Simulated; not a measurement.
# FeAs2Mn2, PBE +U: a self-consistent calculation at fixed positions

Program: an electronic-structure code (development build), plane waves with its own PAW datasets. The cell is a known structure type with other elements put in, at an estimated volume. It was generated, and needn't be a real material.

## Input

Lengths are in Å, energies in eV and positions fractional. Keys for the starting density, mixing and convergence are left out.

```yaml
crystal:
  lattice:
    - [0.0, 3.801928, 0.0]
    - [3.801928, 0.0, 0.0]
    - [1.900964, 1.900964, -6.150233]
  atoms:
    - { symbol: Fe, position: [0.0, 0.0, 0.0] }
    - { symbol: As, position: [0.357, 0.357, 0.286] }
    - { symbol: As, position: [0.643, 0.643, 0.714] }
    - { symbol: Mn, position: [0.75, 0.25, 0.5] }
    - { symbol: Mn, position: [0.25, 0.75, 0.5] }
kpoints:
  mp_grid: { grid: [5, 5, 3], shift: [0.0, 0.0, 0.0] }
magnetization:
  spin_polarized: false
scf:
  occupations: { method: fermi_dirac, width: 0.0232 }
  lower_state_search: "off"
hamiltonian:
  pseudopotentials: { kind: paw }
  xc: pbe
  hubbard:
    projectors: all-electron-ortho-atomic
    sites:
      - { species: Fe, l: d, u: 5.59, j: 0.67 }
      - { species: Mn, l: d, u: 4.81, j: 0.44 }
basis:
  ecutwfc: 420
```

## Result

- Free energy: -21973.2517 eV per cell, -4394.6503 eV per atom (its zero depends on the PAW datasets)
- Energy extrapolated to zero smearing: -21973.2451 eV per cell
- Valence electrons: 76
- k-points at the start of the run: 24
- Spin: not polarised

Electrons near each atom are the smooth valence density's integral over a sphere (radii in Å: Fe 1.40, As 1.40, Mn 1.40). The spheres may overlap, only waves up to 11 Å⁻¹ are summed, and the values aren't ionic charges.

| Atom | Electrons |
|---|---|
| Fe 1 | 14.71 |
| As 2 | 14.45 |
| As 3 | 14.45 |
| Mn 4 | 15.04 |
| Mn 5 | 15.04 |

Eigenvalues of the Hubbard occupation matrices (for one spin):

- Fe 1 3d: 0.12 0.26 0.99 0.99 0.99
- Mn 4 3d: 0.37 0.38 0.58 0.84 0.88
- Mn 5 3d: 0.37 0.38 0.58 0.84 0.88

Long-wave Fourier components of the smooth valence density, as its integral over the cell times exp(-iG·r), in electrons:

| h k l | d, Å | Re | Im |
|---|---|---|---|
| 0 0 1 | 6.150 | -18.8 | 0.00 |
| 0 1 0 | 3.632 | -1.54 | 0.00 |
| 0 1 1 | 3.632 | -1.54 | 0.00 |
| 1 0 0 | 3.632 | -1.54 | 0.00 |
| 1 0 1 | 3.632 | -1.54 | 0.00 |
| 0 0 2 | 3.075 | 14.3 | 0.00 |
| 0 1 2 | 2.788 | 28.1 | 0.00 |
| 0 1 -1 | 2.788 | 28.1 | 0.00 |
| 1 0 2 | 2.788 | 28.1 | 0.00 |
| 1 0 -1 | 2.788 | 28.1 | 0.00 |
| 1 1 1 | 2.688 | 9.85 | 0.00 |
| 1 -1 0 | 2.688 | 9.86 | 0.00 |
| 1 1 0 | 2.463 | 24.2 | 0.00 |
| 1 1 2 | 2.463 | 24.2 | 0.00 |

A later search on this cell and these settings reached a state 18 meV per atom lower, so the state above isn't the ground state.
